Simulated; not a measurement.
# O8YCu4Ba2, PBE: a self-consistent calculation at fixed positions

Program: an electronic-structure code (development build), plane waves with its own PAW datasets. The cell is strained, with displaced atoms. It was generated, and needn't be a real material.

## Input

Lengths are in Å, energies in eV and positions fractional. Keys for the starting density, mixing and convergence are left out.

```yaml
crystal:
  lattice:
    - [-3.926675, 0.054309, -0.028393]
    - [0.054737, -3.956225, -0.012225]
    - [0.073231, 2.021088, 14.016413]
  atoms:
    - { symbol: O, position: [0.97045, 0.134148, 0.287952] }
    - { symbol: O, position: [0.995037, 0.849588, 0.711809] }
    - { symbol: O, position: [0.990942, 0.74288, 0.437994] }
    - { symbol: O, position: [0.020766, 0.260438, 0.565455] }
    - { symbol: "Y", position: [0.494086, 0.495449, 0.996394] }
    - { symbol: Cu, position: [0.01625, 0.071076, 0.122915] }
    - { symbol: Cu, position: [0.012927, 0.952385, 0.874197] }
    - { symbol: O, position: [0.481616, 0.029362, 0.102306] }
    - { symbol: O, position: [0.504628, 0.941767, 0.894579] }
    - { symbol: Ba, position: [0.491421, 0.613616, 0.270653] }
    - { symbol: Ba, position: [0.483402, 0.353189, 0.738012] }
    - { symbol: O, position: [0.997251, 0.571726, 0.103735] }
    - { symbol: O, position: [0.004739, 0.486993, 0.894187] }
    - { symbol: Cu, position: [0.007485, 0.208054, 0.427168] }
    - { symbol: Cu, position: [0.009687, 0.800956, 0.581057] }
kpoints:
  mp_grid: { grid: [5, 5, 2], shift: [0.5, 0.0, 0.0] }
magnetization:
  spin_polarized: false
scf:
  occupations: { method: fermi_dirac }
  lower_state_search: "off"
hamiltonian:
  pseudopotentials: { kind: paw }
  xc: pbe
basis:
  ecutwfc: 420
```

## Result

- Free energy: -46792.4136 eV per cell, -3119.4942 eV per atom (its zero depends on the PAW datasets)
- Energy extrapolated to zero smearing: -46792.3406 eV per cell
- Valence electrons: 155
- k-points at the start of the run: 26
- Spin: not polarised

Electrons near each atom are the smooth valence density's integral over a sphere (radii in Å: O 0.95, Y 1.40, Cu 1.40, Ba 1.40). The spheres may overlap, only waves up to 11 Å⁻¹ are summed, and the values aren't ionic charges.

| Atom | Electrons |
|---|---|
| O 1 | 5.58 |
| O 2 | 5.62 |
| O 3 | 5.59 |
| O 4 | 5.59 |
| Y 5 | 8.83 |
| Cu 6 | 18.96 |
| Cu 7 | 18.97 |
| O 8 | 5.64 |
| O 9 | 5.66 |
| Ba 10 | 7.37 |
| Ba 11 | 7.39 |
| O 12 | 5.63 |
| O 13 | 5.66 |
| Cu 14 | 18.99 |
| Cu 15 | 19.10 |

Long-wave Fourier components of the smooth valence density, as its integral over the cell times exp(-iG·r), in electrons:

| h k l | d, Å | Re | Im |
|---|---|---|---|
| 0 0 1 | 14.009 | 7.11 | 1.65 |
| 0 0 2 | 7.005 | 17.9 | 0.13 |
| 0 0 3 | 4.670 | -21.1 | -0.16 |
| 1 0 0 | 3.925 | 67.0 | -5.47 |
| 0 1 -1 | 3.920 | 24.8 | -0.46 |
| 0 1 0 | 3.913 | 31.0 | -0.30 |
| 1 0 -1 | 3.794 | -23.8 | -1.96 |
| 1 0 1 | 3.765 | -21.7 | -0.16 |
| 0 1 -2 | 3.650 | -8.88 | 0.75 |
| 0 1 1 | 3.634 | -12.8 | 1.72 |
| 0 0 4 | 3.502 | -38.9 | -0.86 |
| 1 0 -2 | 3.446 | 19.8 | -0.03 |
| 1 0 2 | 3.403 | 15.6 | -3.58 |
| 0 1 -3 | 3.241 | 3.74 | 2.84 |

This state isn't known to be the ground state.
